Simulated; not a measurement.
# Te4In2Zn, r2SCAN: a self-consistent calculation at fixed positions

Program: an electronic-structure code (development build), plane waves with its own PAW datasets. The cell is a crystal's, with a point defect. It was generated, and needn't be a real material.

## Input

Lengths are in Å, energies in eV and positions fractional. Keys for the starting density, mixing and convergence are left out.

```yaml
crystal:
  lattice:
    - [0.002536, 6.171028, 0.005865]
    - [6.1672, 0.002536, -0.003978]
    - [3.088845, 3.080919, -6.16622]
  atoms:
    - { symbol: Te, position: [0.552603, 0.515717, 0.955996] }
    - { symbol: In, position: [0.727201, 0.22225, 0.552962] }
    - { symbol: Zn, position: [0.002673, 0.971538, 0.033007] }
    - { symbol: Te, position: [0.419129, 0.404606, 0.721358] }
    - { symbol: Te, position: [0.665627, 0.161981, 0.218397] }
    - { symbol: Te, position: [0.918291, 0.87364, 0.752911] }
    - { symbol: In, position: [0.198287, 0.727499, 0.143024] }
kpoints:
  mp_grid: { grid: [3, 3, 3], shift: [0.0, 0.5, 0.5] }
magnetization:
  spin_polarized: false
scf:
  occupations: { method: fermi_dirac, width: 0.1355 }
  lower_state_search: "off"
hamiltonian:
  pseudopotentials: { kind: paw }
  xc: r2scan
basis:
  ecutwfc: 500
```

## Result

- Free energy: -42523.0988 eV per cell, -6074.7284 eV per atom (its zero depends on the PAW datasets)
- Energy extrapolated to zero smearing: -42523.0019 eV per cell
- Valence electrons: 102
- k-points at the start of the run: 14
- Spin: not polarised

Electrons near each atom are the smooth valence density's integral over a sphere (radii in Å: Te 1.40, In 1.40, Zn 1.40). The spheres may overlap, only waves up to 11 Å⁻¹ are summed, and the values aren't ionic charges.

| Atom | Electrons |
|---|---|
| Te 1 | 14.38 |
| In 2 | 11.68 |
| Zn 3 | 11.73 |
| Te 4 | 14.38 |
| Te 5 | 14.24 |
| Te 6 | 14.25 |
| In 7 | 11.73 |

Long-wave Fourier components of the smooth valence density, as the integral over the cell of the density times exp(-iG·r), in electrons:

| h k l | d, Å | Re | Im |
|---|---|---|---|
| 0 0 1 | 6.167 | 20.6 | 10.2 |
| 1 0 0 | 5.523 | -6.76 | 16.1 |
| 0 1 1 | 5.519 | -3.07 | 6.65 |
| 1 0 1 | 5.515 | 1.39 | -10.9 |
| 0 1 0 | 5.513 | 2.93 | -6.11 |
| 1 1 1 | 4.364 | 9.21 | -2.84 |
| 1 -1 0 | 4.360 | 13.7 | -10.4 |
| 1 -1 -1 | 3.564 | 14.7 | -41.4 |
| 1 1 0 | 3.563 | 47.2 | 33.0 |
| 1 1 2 | 3.562 | 24.4 | -44.1 |
| 1 -1 1 | 3.557 | 21.0 | 30.9 |
| 1 0 -1 | 3.425 | 4.06 | -5.04 |
| 0 1 2 | 3.423 | -6.18 | -7.20 |
| 0 1 -1 | 3.419 | 0.69 | 24.7 |

This state isn't known to be the ground state.
